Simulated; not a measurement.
# Se6P2Ag2, a composed functional: a self-consistent calculation at fixed positions

Program: an electronic-structure code (development build), plane waves with its own PAW datasets. The cell is a known structure type with other elements put in, then strained and with its atoms displaced. It was generated, and needn't be a real material.

## Input

Lengths are in Å, energies in eV and positions fractional. Keys for the starting density, mixing and convergence are left out.

```yaml
crystal:
  lattice:
    - [5.833016, 3.649049, -0.028043]
    - [5.848473, -3.67381, -0.03835]
    - [1.675428, -3.672831, -5.649108]
  atoms:
    - { symbol: Se, position: [0.145306, 0.188507, 0.989832] }
    - { symbol: Se, position: [0.839876, 0.833841, 0.989088] }
    - { symbol: P, position: [0.324126, 0.948968, 0.378575] }
    - { symbol: P, position: [0.684917, 0.047837, 0.600012] }
    - { symbol: Se, position: [0.271545, 0.214169, 0.502728] }
    - { symbol: Se, position: [0.729057, 0.810432, 0.472154] }
    - { symbol: Se, position: [0.264102, 0.686811, 0.601159] }
    - { symbol: Se, position: [0.6951, 0.36531, 0.359463] }
    - { symbol: Ag, position: [0.280181, 0.732554, 0.988988] }
    - { symbol: Ag, position: [0.713923, 0.285534, 0.968354] }
kpoints:
  mp_grid: { grid: [2, 2, 2], shift: [0, 0, 0] }
magnetization:
  spin_polarized: false
scf:
  occupations: { method: fermi_dirac, width: 0.0499 }
hamiltonian:
  pseudopotentials: { kind: paw }
  xc: { exchange: pbe, correlation: pbe, exx: { coeff: 0.303 } }
basis:
  ecutwfc: 420
```

## Result

The hybrid ran on the mesh above. Its free energy and density were then corrected to a 3×4×3 mesh, by adding the change that a PBE run showed between the two meshes.

- Free energy: -49524.8107 eV per cell, -4952.4811 eV per atom (its zero depends on the PAW datasets)
- Valence electrons: 144
- k-points at the start of the run: 8
- Spin: not polarised

Electrons near each atom are the smooth valence density's integral over a sphere (radii in Å: Se 1.40, P 1.39, Ag 1.40). The spheres may overlap, only waves up to 11 Å⁻¹ are summed, and the values aren't ionic charges.

| Atom | Electrons |
|---|---|
| Se 1 | 15.05 |
| Se 2 | 15.05 |
| P 3 | 5.23 |
| P 4 | 5.22 |
| Se 5 | 15.02 |
| Se 6 | 15.14 |
| Se 7 | 15.35 |
| Se 8 | 15.25 |
| Ag 9 | 17.89 |
| Ag 10 | 17.90 |

Long-wave Fourier components of the smooth valence density, as its integral over the cell times exp(-iG·r), in electrons:

| h k l | d, Å | Re | Im |
|---|---|---|---|
| 0 1 1 | 5.794 | -6.25 | -0.33 |
| 1 0 0 | 5.766 | -3.57 | -0.10 |
| 0 0 1 | 5.634 | 7.54 | 1.20 |
| 1 1 0 | 5.592 | 17.7 | 0.28 |
| 0 1 0 | 5.058 | 6.81 | 1.18 |
| 1 0 -1 | 5.056 | 4.15 | -0.47 |
| 1 1 1 | 4.706 | 17.3 | 0.11 |
| 1 -1 -1 | 3.661 | 2.41 | 6.47 |
| 1 1 -1 | 3.496 | 31.0 | -5.83 |
| 0 1 2 | 3.461 | 30.6 | 2.21 |
| 1 0 1 | 3.449 | 29.3 | 5.58 |
| 1 2 1 | 3.442 | -16.3 | -0.51 |
| 2 1 0 | 3.429 | -31.6 | 0.07 |
| 1 -1 -2 | 3.074 | -0.67 | 2.44 |

This state isn't known to be the ground state.
